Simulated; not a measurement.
# YN, a composed functional: a self-consistent calculation at fixed positions

Program: an electronic-structure code (development build), plane waves with its own PAW datasets. The cell is a known structure type with other elements put in, at an estimated volume. It was generated, and needn't be a real material.

## Input

Lengths are in Å, energies in eV and positions fractional. Keys for the starting density, mixing and convergence are left out.

```yaml
crystal:
  lattice:
    - [0.0, 2.477072, 2.477072]
    - [2.477072, 0.0, 2.477072]
    - [2.477072, 2.477072, 0.0]
  atoms:
    - { symbol: "Y", position: [0.0, 0.0, 0.0] }
    - { symbol: "N", position: [0.5, 0.5, 0.5] }
kpoints:
  mp_grid: { grid: [6, 6, 6], shift: [0.0, 0.0, 0.0] }
magnetization:
  spin_polarized: false
scf:
  occupations: { method: gaussian, width: 0.1758 }
  lower_state_search: "off"
hamiltonian:
  pseudopotentials: { kind: paw }
  xc: { exchange: { rpw86: 0.15, rpbe: 0.85 }, correlation: pbe }
basis:
  ecutwfc: 420
```

## Result

- Free energy: -4249.5068 eV per cell, -2124.7534 eV per atom (its zero depends on the PAW datasets)
- Energy extrapolated to zero smearing: -4249.5061 eV per cell
- Valence electrons: 16
- k-points at the start of the run: 16
- Spin: not polarised

Electrons near each atom are the smooth valence density's integral over a sphere (radii in Å: Y 1.40, N 1.02). The spheres may overlap, only waves up to 11 Å⁻¹ are summed, and the values aren't ionic charges.

| Atom | Electrons |
|---|---|
| Y 1 | 8.97 |
| N 2 | 4.81 |

Long-wave Fourier components of the smooth valence density, as its integral over the cell times exp(-iG·r), in electrons:

| h k l | d, Å | Re | Im |
|---|---|---|---|
| 0 0 1 | 2.860 | 1.61 | 0.00 |
| 0 1 0 | 2.860 | 1.61 | 0.00 |
| 1 0 0 | 2.860 | 1.61 | 0.00 |
| 1 1 1 | 2.860 | 1.61 | 0.00 |
| 0 1 1 | 2.477 | 7.05 | 0.00 |
| 1 0 1 | 2.477 | 7.05 | 0.00 |
| 1 1 0 | 2.477 | 7.05 | 0.00 |
| 0 1 -1 | 1.752 | 3.57 | 0.00 |
| 1 0 -1 | 1.752 | 3.57 | 0.00 |
| 1 1 2 | 1.752 | 3.57 | 0.00 |
| 1 2 1 | 1.752 | 3.57 | 0.00 |
| 1 -1 0 | 1.752 | 3.57 | 0.00 |
| 2 1 1 | 1.752 | 3.57 | 0.00 |
| 0 1 2 | 1.494 | 0.30 | 0.00 |

This state isn't known to be the ground state.
